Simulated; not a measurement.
# Si2ThPt2, PBE: a self-consistent calculation at fixed positions

Program: an electronic-structure code (development build), plane waves with its own PAW datasets. The cell is a known structure type with other elements put in, then strained and with its atoms displaced. It was generated, and needn't be a real material.

## Input

Lengths are in Å, energies in eV and positions fractional. Keys for the starting density, mixing and convergence are left out.

```yaml
crystal:
  lattice:
    - [-0.011796, 4.255286, 0.004938]
    - [4.196068, -0.011796, 0.012788]
    - [2.076956, 2.115884, -4.953387]
  atoms:
    - { symbol: Si, position: [0.33183, 0.413623, 0.222814] }
    - { symbol: Si, position: [0.634253, 0.584517, 0.727237] }
    - { symbol: Th, position: [0.001435, 0.035923, 0.037873] }
    - { symbol: Pt, position: [0.676121, 0.285769, 0.498253] }
    - { symbol: Pt, position: [0.271945, 0.792426, 0.463568] }
kpoints:
  mp_grid: { grid: [5, 5, 4], shift: [0.0, 0.0, 0.0] }
magnetization:
  spin_polarized: false
scf:
  occupations: { method: fermi_dirac }
  lower_state_search: "off"
hamiltonian:
  pseudopotentials: { kind: paw }
  xc: pbe
basis:
  ecutwfc: 420
```

## Result

- Free energy: -39554.8371 eV per cell, -7910.9674 eV per atom (its zero depends on the PAW datasets)
- Energy extrapolated to zero smearing: -39554.7985 eV per cell
- Valence electrons: 56
- k-points at the start of the run: 51
- Spin: not polarised

Electrons near each atom are the smooth valence density's integral over a sphere (radii in Å: Si 1.40, Th 1.40, Pt 1.40). The spheres may overlap, only waves up to 11 Å⁻¹ are summed, and the values aren't ionic charges.

| Atom | Electrons |
|---|---|
| Si 1 | 3.90 |
| Si 2 | 4.16 |
| Th 3 | 8.62 |
| Pt 4 | 17.44 |
| Pt 5 | 17.33 |

Long-wave Fourier components of the smooth valence density, as its integral over the cell times exp(-iG·r), in electrons:

| h k l | d, Å | Re | Im |
|---|---|---|---|
| 0 0 1 | 4.962 | -21.7 | -5.34 |
| 1 0 0 | 3.914 | -4.04 | -1.62 |
| 1 0 1 | 3.908 | 7.54 | -0.93 |
| 0 1 0 | 3.873 | 2.98 | -1.50 |
| 0 1 1 | 3.856 | 5.58 | -3.26 |
| 1 -1 0 | 2.996 | -13.5 | -7.36 |
| 1 1 1 | 2.979 | -15.8 | -1.87 |
| 1 0 -1 | 2.615 | 11.2 | 0.86 |
| 1 0 2 | 2.609 | 1.63 | -1.58 |
| 0 1 -1 | 2.606 | 1.01 | 0.84 |
| 0 1 2 | 2.590 | -0.73 | -1.37 |
| 1 -1 1 | 2.568 | 18.8 | 9.28 |
| 1 -1 -1 | 2.562 | 18.0 | 6.05 |
| 1 1 0 | 2.561 | 19.9 | -2.03 |

This state isn't known to be the ground state.
